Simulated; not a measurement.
# B6H12, PBE: a self-consistent calculation at fixed positions

Program: an electronic-structure code (development build), plane waves with its own PAW datasets. The cell is a slab in vacuum. It was generated, and needn't be a real material.

## Input

Lengths are in Å, energies in eV and positions fractional. Keys for the starting density, mixing and convergence are left out.

```yaml
crystal:
  lattice:
    - [3.591182, 0.0, 0.0]
    - [0.268066, 6.121648, 0.0]
    - [0.0, 0.0, 14.174078]
  atoms:
    - { symbol: B, position: [0.733369, 0.829156, 0.09807] }
    - { symbol: B, position: [0.511459, 0.347821, 0.207129] }
    - { symbol: B, position: [0.263254, 0.826688, 0.318173] }
    - { symbol: B, position: [0.772901, 0.347999, 0.091363] }
    - { symbol: B, position: [0.482045, 0.841038, 0.210807] }
    - { symbol: B, position: [0.23824, 0.322774, 0.308954] }
    - { symbol: H, position: [0.81734, 0.56993, 0.027595] }
    - { symbol: H, position: [0.560175, 0.097712, 0.117432] }
    - { symbol: H, position: [0.259254, 0.564538, 0.23111] }
    - { symbol: H, position: [0.260518, 0.766257, 0.105502] }
    - { symbol: H, position: [0.015551, 0.237865, 0.206102] }
    - { symbol: H, position: [0.788719, 0.747907, 0.312785] }
    - { symbol: H, position: [0.056791, 0.07192, 0.05483] }
    - { symbol: H, position: [0.748255, 0.60895, 0.168285] }
    - { symbol: H, position: [0.54859, 0.065613, 0.279181] }
    - { symbol: H, position: [0.234428, 0.411875, 0.096417] }
    - { symbol: H, position: [0.065638, 0.884187, 0.21418] }
    - { symbol: H, position: [0.798278, 0.388204, 0.328377] }
kpoints:
  mp_grid: { grid: [5, 3, 1], shift: [0.0, 0.5, 0.0] }
magnetization:
  spin_polarized: false
scf:
  occupations: { method: fermi_dirac }
  lower_state_search: "off"
hamiltonian:
  pseudopotentials: { kind: paw }
  xc: pbe
basis:
  ecutwfc: 420
```

## Result

- Free energy: -1103.6258 eV per cell, -61.3125 eV per atom (its zero depends on the PAW datasets)
- Energy extrapolated to zero smearing: -1103.5665 eV per cell
- Valence electrons: 30
- k-points at the start of the run: 8
- Spin: not polarised

Electrons near each atom are the smooth valence density's integral over a sphere (radii in Å: B 1.15, H 0.66). The spheres may overlap, only waves up to 11 Å⁻¹ are summed, and the values aren't ionic charges.

| Atom | Electrons |
|---|---|
| B 1 | 2.43 |
| B 2 | 2.67 |
| B 3 | 2.45 |
| B 4 | 2.41 |
| B 5 | 2.88 |
| B 6 | 2.45 |
| H 7 | 0.54 |
| H 8 | 0.54 |
| H 9 | 0.58 |
| H 10 | 0.55 |
| H 11 | 0.55 |
| H 12 | 0.51 |
| H 13 | 0.48 |
| H 14 | 0.57 |
| H 15 | 0.55 |
| H 16 | 0.54 |
| H 17 | 0.61 |
| H 18 | 0.53 |

Long-wave Fourier components of the smooth valence density, as its integral over the cell times exp(-iG·r), in electrons:

| h k l | d, Å | Re | Im |
|---|---|---|---|
| 0 0 1 | 14.174 | 8.20 | -22.8 |
| 0 0 2 | 7.087 | -8.79 | -7.22 |
| 0 1 0 | 6.122 | -0.84 | 0.68 |
| 0 1 1 | 5.620 | 0.06 | 0.46 |
| 0 1 -1 | 5.620 | -1.04 | -0.30 |
| 0 0 3 | 4.725 | -0.07 | 0.18 |
| 0 1 2 | 4.633 | -0.15 | -0.07 |
| 0 1 -2 | 4.633 | -0.35 | -0.53 |
| 0 1 3 | 3.740 | -0.25 | 0.06 |
| 0 1 -3 | 3.740 | -0.07 | -0.44 |
| 1 0 0 | 3.588 | -1.80 | 0.31 |
| 0 0 4 | 3.543 | -0.57 | -4.31 |
| 1 0 1 | 3.478 | -0.96 | 5.00 |
| 1 0 -1 | 3.478 | 0.81 | 0.56 |

This state isn't known to be the ground state.
